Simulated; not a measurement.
# Ti2Ge2Sm2, PBE: a self-consistent calculation at fixed positions

Program: an electronic-structure code (development build), plane waves with its own PAW datasets. The cell is strained, with displaced atoms. It was generated, and needn't be a real material.

## Input

Lengths are in Å, energies in eV and positions fractional. Keys for the starting density, mixing and convergence are left out.

```yaml
crystal:
  lattice:
    - [-0.051698, 4.232069, 0.036809]
    - [3.996336, -0.051698, 0.106927]
    - [1.769134, 2.02024, -7.671282]
  atoms:
    - { symbol: Ti, position: [0.550138, 0.08539, 0.982255] }
    - { symbol: Ti, position: [0.005792, 0.531725, 0.016371] }
    - { symbol: Ge, position: [0.084326, 0.120949, 0.757273] }
    - { symbol: Ge, position: [0.874618, 0.877486, 0.258925] }
    - { symbol: Sm, position: [0.32753, 0.334594, 0.316122] }
    - { symbol: Sm, position: [0.639255, 0.710538, 0.659054] }
kpoints:
  mp_grid: { grid: [5, 5, 3], shift: [0.0, 0.0, 0.0] }
magnetization:
  spin_polarized: false
scf:
  occupations: { method: fermi_dirac }
  lower_state_search: "off"
hamiltonian:
  pseudopotentials: { kind: paw }
  xc: pbe
basis:
  ecutwfc: 420
```

## Result

- Free energy: -30072.2910 eV per cell, -5012.0485 eV per atom (its zero depends on the PAW datasets)
- Energy extrapolated to zero smearing: -30071.4875 eV per cell
- Valence electrons: 84
- k-points at the start of the run: 38
- Spin: not polarised

Electrons near each atom are the smooth valence density's integral over a sphere (radii in Å: Ti 1.40, Ge 1.40, Sm 1.40). The spheres may overlap, only waves up to 11 Å⁻¹ are summed, and the values aren't ionic charges.

| Atom | Electrons |
|---|---|
| Ti 1 | 10.90 |
| Ti 2 | 10.88 |
| Ge 3 | 13.14 |
| Ge 4 | 13.14 |
| Sm 5 | 13.78 |
| Sm 6 | 13.75 |

Long-wave Fourier components of the smooth valence density, as its integral over the cell times exp(-iG·r), in electrons:

| h k l | d, Å | Re | Im |
|---|---|---|---|
| 0 0 1 | 7.734 | 8.25 | -0.96 |
| 1 0 0 | 4.100 | 5.82 | 3.52 |
| 1 0 1 | 4.061 | 3.52 | -0.20 |
| 0 1 0 | 3.915 | 6.83 | -1.50 |
| 0 0 2 | 3.867 | -16.8 | 0.57 |
| 0 1 1 | 3.816 | 1.19 | -0.80 |
| 1 0 -1 | 3.301 | 6.98 | 2.06 |
| 1 0 2 | 3.241 | 1.51 | 3.25 |
| 0 1 -1 | 3.241 | 2.30 | -8.81 |
| 0 1 2 | 3.078 | 3.27 | 2.33 |
| 1 -1 0 | 2.941 | 21.0 | 3.68 |
| 1 1 1 | 2.866 | 23.3 | 9.27 |
| 1 -1 1 | 2.773 | -25.0 | -6.01 |
| 1 1 0 | 2.733 | -17.0 | 7.32 |

This state isn't known to be the ground state.
